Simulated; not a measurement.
# Pb4O6Rb4, PBE: a self-consistent calculation at fixed positions

Program: an electronic-structure code (development build), plane waves with its own PAW datasets. The cell is a slab in vacuum. It was generated, and needn't be a real material.

## Input

Lengths are in Å, energies in eV and positions fractional. Keys for the starting density, mixing and convergence are left out.

```yaml
crystal:
  lattice:
    - [7.158686, 0.0, 0.0]
    - [-0.011834, 6.897481, 0.0]
    - [0.0, 0.0, 19.84641795]
  atoms:
    - { symbol: Pb, position: [0.133615, 0.756, 0.60446191] }
    - { symbol: Pb, position: [0.619377, 0.367428, 0.39759493] }
    - { symbol: Pb, position: [0.880549, 0.870455, 0.39823435] }
    - { symbol: Pb, position: [0.387841, 0.25872, 0.60404343] }
    - { symbol: O, position: [0.395488, 0.933371, 0.62495163] }
    - { symbol: O, position: [0.885542, 0.194305, 0.37504837] }
    - { symbol: O, position: [0.618182, 0.687011, 0.37769876] }
    - { symbol: O, position: [0.119171, 0.429796, 0.62352392] }
    - { symbol: Rb, position: [0.857595, 0.163149, 0.55732787] }
    - { symbol: Rb, position: [0.356447, 0.96106, 0.44567734] }
    - { symbol: Rb, position: [0.149395, 0.453714, 0.44640477] }
    - { symbol: Rb, position: [0.654192, 0.654012, 0.55681671] }
    - { symbol: O, position: [0.009249, 0.814311, 0.5012709] }
    - { symbol: O, position: [0.50477, 0.310452, 0.50103778] }
kpoints:
  mp_grid: { grid: [3, 3, 1], shift: [0.0, 0.0, 0.0] }
magnetization:
  spin_polarized: false
scf:
  occupations: { method: fermi_dirac }
hamiltonian:
  pseudopotentials: { kind: paw }
  xc: pbe
basis:
  ecutwfc: 420
efield:
  axis: 3
  dipole_correction: true
```

## Result

- Free energy: -64097.0912 eV per cell, -4578.3637 eV per atom (its zero depends on the PAW datasets)
- Energy extrapolated to zero smearing: -64097.0899 eV per cell
- Valence electrons: 128
- k-points at the start of the run: 5
- Spin: not polarised

Electrons near each atom are the smooth valence density's integral over a sphere (radii in Å: Pb 1.40, O 0.95, Rb 1.40). The spheres may overlap, only waves up to 11 Å⁻¹ are summed, and the values aren't ionic charges.

| Atom | Electrons |
|---|---|
| Pb 1 | 12.00 |
| Pb 2 | 12.03 |
| Pb 3 | 11.99 |
| Pb 4 | 12.02 |
| O 5 | 5.50 |
| O 6 | 5.49 |
| O 7 | 5.50 |
| O 8 | 5.50 |
| Rb 9 | 7.48 |
| Rb 10 | 7.48 |
| Rb 11 | 7.48 |
| Rb 12 | 7.48 |
| O 13 | 5.59 |
| O 14 | 5.61 |

Long-wave Fourier components of the smooth valence density, as its integral over the cell times exp(-iG·r), in electrons:

| h k l | d, Å | Re | Im |
|---|---|---|---|
| 0 0 1 | 19.846 | -106 | 0.74 |
| 0 0 2 | 9.923 | 51.1 | -0.86 |
| 1 0 0 | 7.159 | -1.19 | -0.16 |
| 0 1 0 | 6.897 | -0.37 | -1.00 |
| 1 0 1 | 6.734 | 23.7 | -0.68 |
| 1 0 -1 | 6.734 | -21.9 | 0.85 |
| 0 0 3 | 6.615 | 7.35 | 0.24 |
| 0 1 1 | 6.515 | 0.10 | 0.66 |
| 0 1 -1 | 6.515 | 0.57 | 0.94 |
| 1 0 2 | 5.806 | -31.3 | 0.98 |
| 1 0 -2 | 5.806 | 31.0 | -0.96 |
| 0 1 2 | 5.664 | -0.02 | -0.01 |
| 0 1 -2 | 5.664 | -0.42 | -0.65 |
| 1 -1 0 | 4.971 | 6.59 | -17.6 |

This state isn't known to be the ground state.
